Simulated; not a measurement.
# Mn2Bi2Fe2O6Ba2, r2SCAN: a self-consistent calculation at fixed positions

Program: an electronic-structure code (development build), plane waves with its own PAW datasets. The cell is a stack of two films. It was generated, and needn't be a real material.

## Input

Lengths are in Å, energies in eV and positions fractional. Keys for the starting density, mixing and convergence are left out.

```yaml
crystal:
  lattice:
    - [5.789009, 0.008753, 0.05488]
    - [-0.006169, -4.161285, 0.040492]
    - [0.093662, -0.098054, 10.123723]
  atoms:
    - { symbol: Mn, position: [0.921571, 0.776544, 0.201432] }
    - { symbol: Mn, position: [0.417557, 0.791881, 0.194775] }
    - { symbol: Bi, position: [0.159512, 0.286551, 0.328612] }
    - { symbol: Bi, position: [0.669912, 0.292306, 0.06639] }
    - { symbol: Fe, position: [0.882354, 0.277168, 0.502387] }
    - { symbol: Fe, position: [0.38274, 0.277286, 0.762957] }
    - { symbol: O, position: [0.631833, 0.272996, 0.630385] }
    - { symbol: O, position: [0.129874, 0.267659, 0.895202] }
    - { symbol: O, position: [0.879908, 0.768342, 0.496884] }
    - { symbol: O, position: [0.381161, 0.77536, 0.76391] }
    - { symbol: O, position: [0.125534, 0.26264, 0.636097] }
    - { symbol: O, position: [0.632781, 0.264631, 0.892645] }
    - { symbol: Ba, position: [0.379323, 0.775504, 0.501396] }
    - { symbol: Ba, position: [0.880565, 0.768931, 0.763183] }
kpoints:
  mp_grid: { grid: [3, 4, 2], shift: [0.0, 0.5, 0.0] }
magnetization:
  spin_polarized: false
scf:
  occupations: { method: fermi_dirac }
  lower_state_search: "off"
hamiltonian:
  pseudopotentials: { kind: paw }
  xc: r2scan
basis:
  ecutwfc: 500
```

## Result

- Free energy: -56931.4982 eV per cell, -4066.5356 eV per atom (its zero depends on the PAW datasets)
- Energy extrapolated to zero smearing: -56931.1517 eV per cell
- Valence electrons: 148
- k-points at the start of the run: 12
- Spin: not polarised

Electrons near each atom are the smooth valence density's integral over a sphere (radii in Å: Mn 1.40, Bi 1.40, Fe 1.40, O 0.95, Ba 1.40). The spheres may overlap, only waves up to 11 Å⁻¹ are summed, and the values aren't ionic charges.

| Atom | Electrons |
|---|---|
| Mn 1 | 14.07 |
| Mn 2 | 14.14 |
| Bi 3 | 13.15 |
| Bi 4 | 13.32 |
| Fe 5 | 16.04 |
| Fe 6 | 16.05 |
| O 7 | 5.66 |
| O 8 | 5.46 |
| O 9 | 5.58 |
| O 10 | 5.56 |
| O 11 | 5.64 |
| O 12 | 5.87 |
| Ba 13 | 7.48 |
| Ba 14 | 7.38 |

Long-wave Fourier components of the smooth valence density, as its integral over the cell times exp(-iG·r), in electrons:

| h k l | d, Å | Re | Im |
|---|---|---|---|
| 0 0 1 | 10.121 | -10.9 | 1.07 |
| 1 0 0 | 5.788 | 1.27 | 0.14 |
| 1 0 1 | 5.066 | -15.0 | -8.82 |
| 0 0 2 | 5.061 | -17.5 | -10.8 |
| 1 0 -1 | 4.984 | -22.4 | 16.6 |
| 0 1 0 | 4.161 | -3.63 | -21.7 |
| 0 1 1 | 3.875 | 26.8 | 0.43 |
| 1 0 2 | 3.846 | 26.5 | 34.3 |
| 0 1 -1 | 3.822 | -24.8 | 8.40 |
| 1 0 -2 | 3.775 | -2.28 | 20.3 |
| 1 -1 0 | 3.384 | -1.52 | -0.66 |
| 0 0 3 | 3.374 | -29.4 | -0.60 |
| 1 1 0 | 3.373 | -0.61 | -1.96 |
| 0 1 2 | 3.245 | 9.09 | -21.8 |

This state isn't known to be the ground state.
